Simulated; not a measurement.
# LiZnP, PBE: a self-consistent calculation at fixed positions

Program: an electronic-structure code (development build), plane waves with its own PAW datasets. The cell is strained, with displaced atoms. It was generated, and needn't be a real material.

## Input

Lengths are in Å, energies in eV and positions fractional. Keys for the starting density, mixing and convergence are left out.

```yaml
crystal:
  lattice:
    - [0.015801, 2.840692, 3.023726]
    - [2.86114, 0.051184, 2.988344]
    - [2.848502, 2.792671, 0.063822]
  atoms:
    - { symbol: Li, position: [0.715326, 0.777521, 0.734648] }
    - { symbol: Zn, position: [0.217413, 0.238248, 0.294272] }
    - { symbol: P, position: [0.105058, 0.973494, 0.966849] }
kpoints:
  mp_grid: { grid: [5, 6, 6], shift: [0.0, 0.5, 0.0] }
magnetization:
  spin_polarized: false
scf:
  occupations: { method: fermi_dirac }
  lower_state_search: "off"
hamiltonian:
  pseudopotentials: { kind: paw }
  xc: pbe
basis:
  ecutwfc: 420
```

## Result

- Free energy: -4280.4043 eV per cell, -1426.8014 eV per atom (its zero depends on the PAW datasets)
- Energy extrapolated to zero smearing: -4280.4043 eV per cell
- Valence electrons: 20
- k-points at the start of the run: 90
- Spin: not polarised

Electrons near each atom are the smooth valence density's integral over a sphere (radii in Å: Li 1.40, Zn 1.40, P 1.39). The spheres may overlap, only waves up to 11 Å⁻¹ are summed, and the values aren't ionic charges.

| Atom | Electrons |
|---|---|
| Li 1 | 3.21 |
| Zn 2 | 11.43 |
| P 3 | 4.77 |

Long-wave Fourier components of the smooth valence density, as the integral over the cell of the density times exp(-iG·r), in electrons:

| h k l | d, Å | Re | Im |
|---|---|---|---|
| 1 1 1 | 3.361 | 2.52 | 6.29 |
| 1 0 0 | 3.337 | 3.10 | -8.18 |
| 0 1 0 | 3.282 | 3.18 | -6.49 |
| 0 0 1 | 3.264 | -0.45 | -6.03 |
| 1 1 0 | 2.973 | -8.31 | -3.29 |
| 0 1 1 | 2.847 | -8.29 | 2.43 |
| 1 0 1 | 2.790 | -8.37 | -0.66 |
| 2 1 1 | 2.070 | 8.04 | 1.59 |
| 1 2 1 | 2.066 | 8.45 | 0.40 |
| 1 0 -1 | 2.046 | 7.40 | 2.98 |
| 0 1 -1 | 2.000 | 7.69 | 1.80 |
| 1 1 2 | 1.993 | 7.80 | -1.41 |
| 1 -1 0 | 1.992 | 7.83 | 1.21 |
| 2 2 1 | 1.797 | 1.34 | -4.25 |

This state isn't known to be the ground state.
